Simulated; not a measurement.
# Rb2F6P, BLYP: a self-consistent calculation at fixed positions

Program: an electronic-structure code (development build), plane waves with its own PAW datasets. The cell is a known structure type with other elements put in, at an estimated volume. It was generated, and needn't be a real material.

## Input

Lengths are in Å, energies in eV and positions fractional. Keys for the starting density, mixing and convergence are left out.

```yaml
crystal:
  lattice:
    - [5.835155, 0.0, 0.0]
    - [-2.917577, 5.053395, 0.0]
    - [0.0, 0.0, 4.802473]
  atoms:
    - { symbol: Rb, position: [0.3333, 0.6667, 0.695] }
    - { symbol: Rb, position: [0.6667, 0.3333, 0.305] }
    - { symbol: F, position: [0.144, 0.856, 0.213] }
    - { symbol: F, position: [0.144, 0.288, 0.213] }
    - { symbol: F, position: [0.712, 0.856, 0.213] }
    - { symbol: F, position: [0.856, 0.144, 0.787] }
    - { symbol: F, position: [0.288, 0.144, 0.787] }
    - { symbol: F, position: [0.856, 0.712, 0.787] }
    - { symbol: P, position: [0.0, 0.0, 0.0] }
kpoints:
  mp_grid: { grid: [4, 4, 4], shift: [0.0, 0.0, 0.5] }
magnetization:
  spin_polarized: false
scf:
  occupations: { method: fermi_dirac }
  lower_state_search: "off"
hamiltonian:
  pseudopotentials: { kind: paw }
  xc: blyp
basis:
  ecutwfc: 420
```

## Result

- Free energy: -12189.2826 eV per cell, -1354.3647 eV per atom (its zero depends on the PAW datasets)
- Energy extrapolated to zero smearing: -12189.2314 eV per cell
- Valence electrons: 65
- k-points at the start of the run: 20
- Spin: not polarised

Electrons near each atom are the smooth valence density's integral over a sphere (radii in Å: Rb 1.40, F 0.96, P 1.39). The spheres may overlap, only waves up to 11 Å⁻¹ are summed, and the values aren't ionic charges.

| Atom | Electrons |
|---|---|
| Rb 1 | 7.46 |
| Rb 2 | 7.46 |
| F 3 | 6.74 |
| F 4 | 6.74 |
| F 5 | 6.74 |
| F 6 | 6.74 |
| F 7 | 6.74 |
| F 8 | 6.74 |
| P 9 | 6.98 |

Long-wave Fourier components of the smooth valence density, as its integral over the cell times exp(-iG·r), in electrons:

| h k l | d, Å | Re | Im |
|---|---|---|---|
| 0 1 0 | 5.053 | 9.53 | 0.00 |
| 1 0 0 | 5.053 | 9.53 | 0.00 |
| 1 -1 0 | 5.053 | 9.53 | 0.00 |
| 0 0 1 | 4.803 | 7.50 | 0.00 |
| 0 1 1 | 3.481 | 5.07 | 0.00 |
| 0 1 -1 | 3.481 | 7.45 | 0.00 |
| 1 0 1 | 3.481 | 7.45 | 0.00 |
| 1 0 -1 | 3.481 | 5.07 | 0.00 |
| 1 -1 1 | 3.481 | 5.07 | 0.00 |
| 1 -1 -1 | 3.481 | 7.45 | 0.00 |
| 1 1 0 | 2.918 | 0.55 | 0.00 |
| 1 -2 0 | 2.918 | 0.55 | 0.00 |
| 2 -1 0 | 2.918 | 0.55 | 0.00 |
| 0 2 0 | 2.527 | -15.7 | 0.00 |

This state isn't known to be the ground state.
